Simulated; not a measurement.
# SeYCu2S2Fe2O2, r2SCAN: a self-consistent calculation at fixed positions

Program: an electronic-structure code (development build), plane waves with its own PAW datasets. The cell is a stack of two films. It was generated, and needn't be a real material.

## Input

Lengths are in Å, energies in eV and positions fractional. Keys for the starting density, mixing and convergence are left out.

```yaml
crystal:
  lattice:
    - [4.040946, -0.011752, -0.143028]
    - [-1.048284, 3.704075, 0.085416]
    - [-0.478049, 0.174792, 13.383503]
  atoms:
    - { symbol: Se, position: [0.480852, 0.915533, 0.165524] }
    - { symbol: "Y", position: [0.804703, 0.564806, 0.060985] }
    - { symbol: Cu, position: [0.657174, 0.560781, 0.345435] }
    - { symbol: Cu, position: [0.186505, 0.132162, 0.342183] }
    - { symbol: S, position: [0.12523, 0.634311, 0.891403] }
    - { symbol: S, position: [0.680928, 0.114989, 0.451093] }
    - { symbol: Fe, position: [0.111207, 0.079523, 0.666593] }
    - { symbol: Fe, position: [0.656355, 0.518389, 0.673785] }
    - { symbol: O, position: [0.172682, 0.600502, 0.621888] }
    - { symbol: O, position: [0.629554, 0.119701, 0.731585] }
kpoints:
  mp_grid: { grid: [5, 5, 2], shift: [0.0, 0.5, 0.0] }
magnetization:
  spin_polarized: false
scf:
  occupations: { method: cold, width: 0.0544 }
  lower_state_search: "off"
hamiltonian:
  pseudopotentials: { kind: paw }
  xc: r2scan
basis:
  ecutwfc: 500
```

## Result

- Free energy: -34515.9279 eV per cell, -3451.5928 eV per atom (its zero depends on the PAW datasets)
- Energy extrapolated to zero smearing: -34515.9275 eV per cell
- Valence electrons: 121
- k-points at the start of the run: 26
- Spin: not polarised

Electrons near each atom are the smooth valence density's integral over a sphere (radii in Å: Se 1.40, Y 1.40, Cu 1.40, S 1.32, Fe 1.40, O 0.95). The spheres may overlap, only waves up to 11 Å⁻¹ are summed, and the values aren't ionic charges.

| Atom | Electrons |
|---|---|
| Se 1 | 15.13 |
| Y 2 | 8.81 |
| Cu 3 | 18.62 |
| Cu 4 | 18.44 |
| S 5 | 5.08 |
| S 6 | 5.26 |
| Fe 7 | 15.53 |
| Fe 8 | 16.24 |
| O 9 | 5.56 |
| O 10 | 5.62 |

Long-wave Fourier components of the smooth valence density, as its integral over the cell times exp(-iG·r), in electrons:

| h k l | d, Å | Re | Im |
|---|---|---|---|
| 0 0 1 | 13.355 | -24.2 | -9.08 |
| 0 0 2 | 6.677 | -30.1 | -9.62 |
| 0 0 3 | 4.452 | 49.6 | -15.8 |
| 1 0 0 | 3.880 | -10.3 | 5.55 |
| 1 0 -1 | 3.788 | -1.64 | -12.0 |
| 0 1 0 | 3.700 | -0.91 | -1.63 |
| 1 0 1 | 3.666 | -2.83 | 16.6 |
| 0 1 1 | 3.590 | 5.18 | 6.62 |
| 0 1 -1 | 3.542 | -3.24 | 19.7 |
| 1 0 -2 | 3.447 | 7.57 | -1.85 |
| 0 0 4 | 3.339 | -40.0 | 10.3 |
| 0 1 2 | 3.273 | 0.70 | -0.40 |
| 1 0 2 | 3.269 | 11.7 | 5.62 |
| 0 1 -2 | 3.201 | -16.9 | 11.2 |

This state isn't known to be the ground state.
